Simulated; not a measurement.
# V4P4, r2SCAN: a self-consistent calculation at fixed positions

Program: an electronic-structure code (development build), plane waves with its own PAW datasets. The cell is strained, with displaced atoms. It was generated, and needn't be a real material.

## Input

Lengths are in Å, energies in eV and positions fractional. Keys for the starting density, mixing and convergence are left out.

```yaml
crystal:
  lattice:
    - [4.894225, 2.83606, 0.017486]
    - [-1.618514, 2.813727, 0.02137]
    - [1.634056, 2.870967, 6.390001]
  atoms:
    - { symbol: V, position: [0.948572, 0.989395, 0.007666] }
    - { symbol: V, position: [0.517768, 0.468975, 0.017354] }
    - { symbol: V, position: [0.253041, 0.280178, 0.495539] }
    - { symbol: V, position: [0.703968, 0.773813, 0.519062] }
    - { symbol: P, position: [0.033601, 0.345198, 0.238246] }
    - { symbol: P, position: [0.537855, 0.925199, 0.252514] }
    - { symbol: P, position: [0.470448, 0.149651, 0.761438] }
    - { symbol: P, position: [0.951132, 0.638086, 0.760019] }
kpoints:
  mp_grid: { grid: [4, 6, 3], shift: [0.5, 0.5, 0.5] }
magnetization:
  spin_polarized: false
scf:
  occupations: { method: gaussian, width: 0.2104 }
  lower_state_search: "off"
hamiltonian:
  pseudopotentials: { kind: paw }
  xc: r2scan
basis:
  ecutwfc: 500
```

## Result

- Free energy: -14710.5042 eV per cell, -1838.8130 eV per atom (its zero depends on the PAW datasets)
- Energy extrapolated to zero smearing: -14710.4402 eV per cell
- Valence electrons: 72
- k-points at the start of the run: 36
- Spin: not polarised

Electrons near each atom are the smooth valence density's integral over a sphere (radii in Å: V 1.40, P 1.39). The spheres may overlap, only waves up to 11 Å⁻¹ are summed, and the values aren't ionic charges.

| Atom | Electrons |
|---|---|
| V 1 | 12.53 |
| V 2 | 12.57 |
| V 3 | 12.23 |
| V 4 | 12.38 |
| P 5 | 4.68 |
| P 6 | 5.22 |
| P 7 | 4.84 |
| P 8 | 4.90 |

Long-wave Fourier components of the smooth valence density, as the integral over the cell of the density times exp(-iG·r), in electrons:

| h k l | d, Å | Re | Im |
|---|---|---|---|
| 0 0 1 | 6.370 | 0.80 | -0.77 |
| 1 0 1 | 5.182 | 1.58 | 5.44 |
| 1 0 0 | 5.158 | -3.97 | 4.82 |
| 1 0 2 | 3.406 | 0.10 | 4.30 |
| 1 0 -1 | 3.386 | 3.86 | 4.14 |
| 0 0 2 | 3.185 | 26.1 | -4.05 |
| 0 1 1 | 3.155 | -1.68 | -1.38 |
| 0 1 0 | 3.135 | 0.36 | -1.88 |
| 2 0 1 | 2.828 | 26.6 | 5.32 |
| 1 1 1 | 2.819 | 27.6 | 1.48 |
| 1 -1 0 | 2.811 | 27.2 | 3.94 |
| 0 1 2 | 2.595 | 1.33 | 0.02 |
| 1 1 2 | 2.592 | 3.39 | 2.49 |
| 2 0 2 | 2.591 | -5.85 | -1.80 |

This state isn't known to be the ground state.
